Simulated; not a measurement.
# F6KTl2Ag, a composed functional: a self-consistent calculation at fixed positions

Program: an electronic-structure code (development build), plane waves with its own PAW datasets. The cell is a known structure type with other elements put in, at an estimated volume. It was generated, and needn't be a real material.

## Input

Lengths are in Å, energies in eV and positions fractional. Keys for the starting density, mixing and convergence are left out.

```yaml
crystal:
  lattice:
    - [0.0, 4.580809, 4.580809]
    - [4.580809, 0.0, 4.580809]
    - [4.580809, 4.580809, 0.0]
  atoms:
    - { symbol: F, position: [0.773, 0.227, 0.227] }
    - { symbol: F, position: [0.227, 0.773, 0.227] }
    - { symbol: F, position: [0.227, 0.773, 0.773] }
    - { symbol: F, position: [0.773, 0.227, 0.773] }
    - { symbol: F, position: [0.227, 0.227, 0.773] }
    - { symbol: F, position: [0.773, 0.773, 0.227] }
    - { symbol: K, position: [0.5, 0.5, 0.5] }
    - { symbol: Tl, position: [0.25, 0.25, 0.25] }
    - { symbol: Tl, position: [0.75, 0.75, 0.75] }
    - { symbol: Ag, position: [0.0, 0.0, 0.0] }
kpoints:
  mp_grid: { grid: [4, 4, 4], shift: [0.0, 0.0, 0.0] }
magnetization:
  spin_polarized: false
scf:
  occupations: { method: fermi_dirac }
  lower_state_search: "off"
hamiltonian:
  pseudopotentials: { kind: paw }
  xc:
    exchange: { pbe: { weight: 1.0, kappa: 0.68, mu: 0.175 } }
    correlation: pbesol
basis:
  ecutwfc: 420
```

## Result

- Free energy: -36686.1623 eV per cell, -3668.6162 eV per atom (its zero depends on the PAW datasets)
- Energy extrapolated to zero smearing: -36686.0333 eV per cell
- Valence electrons: 96
- k-points at the start of the run: 8
- Spin: not polarised

Electrons near each atom are the smooth valence density's integral over a sphere (radii in Å: F 0.96, K 1.40, Tl 1.40, Ag 1.40). The spheres may overlap, only waves up to 11 Å⁻¹ are summed, and the values aren't ionic charges.

| Atom | Electrons |
|---|---|
| F 1 | 6.63 |
| F 2 | 6.63 |
| F 3 | 6.63 |
| F 4 | 6.63 |
| F 5 | 6.63 |
| F 6 | 6.63 |
| K 7 | 7.93 |
| Tl 8 | 11.05 |
| Tl 9 | 11.05 |
| Ag 10 | 18.18 |

Long-wave Fourier components of the smooth valence density, as its integral over the cell times exp(-iG·r), in electrons:

| h k l | d, Å | Re | Im |
|---|---|---|---|
| 0 0 1 | 5.290 | 14.7 | 0.00 |
| 0 1 0 | 5.290 | 14.7 | 0.00 |
| 1 0 0 | 5.290 | 14.7 | 0.00 |
| 1 1 1 | 5.290 | 14.7 | 0.00 |
| 0 1 1 | 4.581 | 16.5 | 0.00 |
| 1 0 1 | 4.581 | 16.5 | 0.00 |
| 1 1 0 | 4.581 | 16.5 | 0.00 |
| 0 1 -1 | 3.239 | 22.9 | 0.00 |
| 1 0 -1 | 3.239 | 22.9 | 0.00 |
| 1 1 2 | 3.239 | 22.9 | 0.00 |
| 1 -1 0 | 3.239 | 22.9 | 0.00 |
| 1 2 1 | 3.239 | 22.9 | 0.00 |
| 2 1 1 | 3.239 | 22.9 | 0.00 |
| 0 1 2 | 2.762 | 5.61 | 0.00 |

This state isn't known to be the ground state.
